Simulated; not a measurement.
# Na2B, PBEsol: a self-consistent calculation at fixed positions

Program: an electronic-structure code (development build), plane waves with its own PAW datasets. The cell is a known structure type with other elements put in, then strained and with its atoms displaced. It was generated, and needn't be a real material.

## Input

Lengths are in Å, energies in eV and positions fractional. Keys for the starting density, mixing and convergence are left out.

```yaml
crystal:
  lattice:
    - [0.049783, 2.903139, 3.030337]
    - [3.046863, -0.000104, 3.080223]
    - [3.01738, 2.923542, 0.029379]
  atoms:
    - { symbol: Na, position: [0.247901, 0.228145, 0.235701] }
    - { symbol: Na, position: [0.753203, 0.68073, 0.717168] }
    - { symbol: B, position: [0.006874, 0.005566, 0.990774] }
kpoints:
  mp_grid: { grid: [5, 5, 5], shift: [0.5, 0.0, 0.5] }
magnetization:
  spin_polarized: false
scf:
  occupations: { method: gaussian, width: 0.0369 }
  lower_state_search: "off"
hamiltonian:
  pseudopotentials: { kind: paw }
  xc: pbesol
basis:
  ecutwfc: 420
```

## Result

- Free energy: -3100.4135 eV per cell, -1033.4712 eV per atom (its zero depends on the PAW datasets)
- Energy extrapolated to zero smearing: -3100.4129 eV per cell
- Valence electrons: 21
- k-points at the start of the run: 63
- Spin: not polarised

Electrons near each atom are the smooth valence density's integral over a sphere (radii in Å: Na 1.40, B 1.15). The spheres may overlap, only waves up to 11 Å⁻¹ are summed, and the values aren't ionic charges.

| Atom | Electrons |
|---|---|
| Na 1 | 8.50 |
| Na 2 | 8.53 |
| B 3 | 2.28 |

Long-wave Fourier components of the smooth valence density, as its integral over the cell times exp(-iG·r), in electrons:

| h k l | d, Å | Re | Im |
|---|---|---|---|
| 1 1 1 | 3.477 | 4.07 | 1.04 |
| 0 1 0 | 3.477 | -0.35 | -0.68 |
| 0 0 1 | 3.434 | 0.80 | -0.03 |
| 1 0 0 | 3.402 | 1.82 | -0.07 |
| 1 1 0 | 3.040 | -11.4 | -3.79 |
| 0 1 1 | 3.006 | -10.5 | -5.44 |
| 1 0 1 | 2.913 | -11.7 | -1.86 |
| 1 2 1 | 2.166 | 8.51 | 6.92 |
| 0 1 -1 | 2.111 | 11.4 | 1.46 |
| 1 0 -1 | 2.110 | 11.4 | -1.71 |
| 1 1 2 | 2.099 | 9.42 | 5.86 |
| 2 1 1 | 2.096 | 10.4 | 4.46 |
| 1 -1 0 | 2.085 | 10.8 | -3.08 |
| 1 2 0 | 1.839 | 2.55 | 1.44 |

This state isn't known to be the ground state.
